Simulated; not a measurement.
# Ce2Si2O8, PBE: a self-consistent calculation at fixed positions

Program: an electronic-structure code (development build), plane waves with its own PAW datasets. The cell is strained, with displaced atoms. It was generated, and needn't be a real material.

## Input

Lengths are in Å, energies in eV and positions fractional. Keys for the starting density, mixing and convergence are left out.

```yaml
crystal:
  lattice:
    - [-3.46539, 3.593569, 3.108157]
    - [3.517702, -3.539297, 3.105956]
    - [3.400657, 3.474563, -3.047218]
  atoms:
    - { symbol: Ce, position: [0.869645, 0.11474, 0.723681] }
    - { symbol: Ce, position: [0.12622, 0.879453, 0.2528] }
    - { symbol: Si, position: [0.354428, 0.61326, 0.752397] }
    - { symbol: Si, position: [0.633969, 0.386784, 0.265339] }
    - { symbol: O, position: [0.249888, 0.19005, 0.076092] }
    - { symbol: O, position: [0.204086, 0.644412, 0.928239] }
    - { symbol: O, position: [0.627155, 0.185184, 0.420323] }
    - { symbol: O, position: [0.212951, 0.275633, 0.577922] }
    - { symbol: O, position: [0.729367, 0.793014, 0.909599] }
    - { symbol: O, position: [0.812332, 0.743414, 0.442143] }
    - { symbol: O, position: [0.398512, 0.800509, 0.56021] }
    - { symbol: O, position: [0.784778, 0.342471, 0.061446] }
kpoints:
  mp_grid: { grid: [4, 4, 4], shift: [0.0, 0.0, 0.5] }
magnetization:
  spin_polarized: false
scf:
  occupations: { method: fermi_dirac }
  lower_state_search: "off"
hamiltonian:
  pseudopotentials: { kind: paw }
  xc: pbe
basis:
  ecutwfc: 420
```

## Result

- Free energy: -18977.6763 eV per cell, -1581.4730 eV per atom (its zero depends on the PAW datasets)
- Energy extrapolated to zero smearing: -18977.6758 eV per cell
- Valence electrons: 80
- k-points at the start of the run: 32
- Spin: not polarised

Electrons near each atom are the smooth valence density's integral over a sphere (radii in Å: Ce 1.40, Si 1.40, O 0.95). The spheres may overlap, only waves up to 11 Å⁻¹ are summed, and the values aren't ionic charges.

| Atom | Electrons |
|---|---|
| Ce 1 | 9.55 |
| Ce 2 | 9.42 |
| Si 3 | 6.84 |
| Si 4 | 6.07 |
| O 5 | 5.72 |
| O 6 | 5.91 |
| O 7 | 5.83 |
| O 8 | 5.87 |
| O 9 | 5.72 |
| O 10 | 5.86 |
| O 11 | 5.76 |
| O 12 | 5.77 |

Long-wave Fourier components of the smooth valence density, as its integral over the cell times exp(-iG·r), in electrons:

| h k l | d, Å | Re | Im |
|---|---|---|---|
| 1 -1 0 | 4.990 | 0.66 | 1.25 |
| 0 0 1 | 4.897 | -1.88 | 0.72 |
| 1 0 0 | 4.707 | 5.13 | 0.49 |
| 0 1 0 | 4.662 | 8.00 | 0.33 |
| 0 1 -1 | 4.626 | -5.04 | 0.81 |
| 1 0 -1 | 4.583 | 6.89 | -1.19 |
| 1 -1 1 | 3.533 | -21.9 | -0.21 |
| 1 -1 -1 | 3.458 | 19.4 | -2.85 |
| 1 1 -1 | 3.106 | 2.60 | -0.02 |
| 2 -1 0 | 2.833 | 6.78 | -2.51 |
| 1 0 1 | 2.817 | 4.84 | -1.06 |
| 1 -2 1 | 2.815 | 4.49 | 0.15 |
| 1 -2 0 | 2.804 | 5.42 | -0.82 |
| 0 1 1 | 2.788 | -7.11 | -1.40 |

This state isn't known to be the ground state.
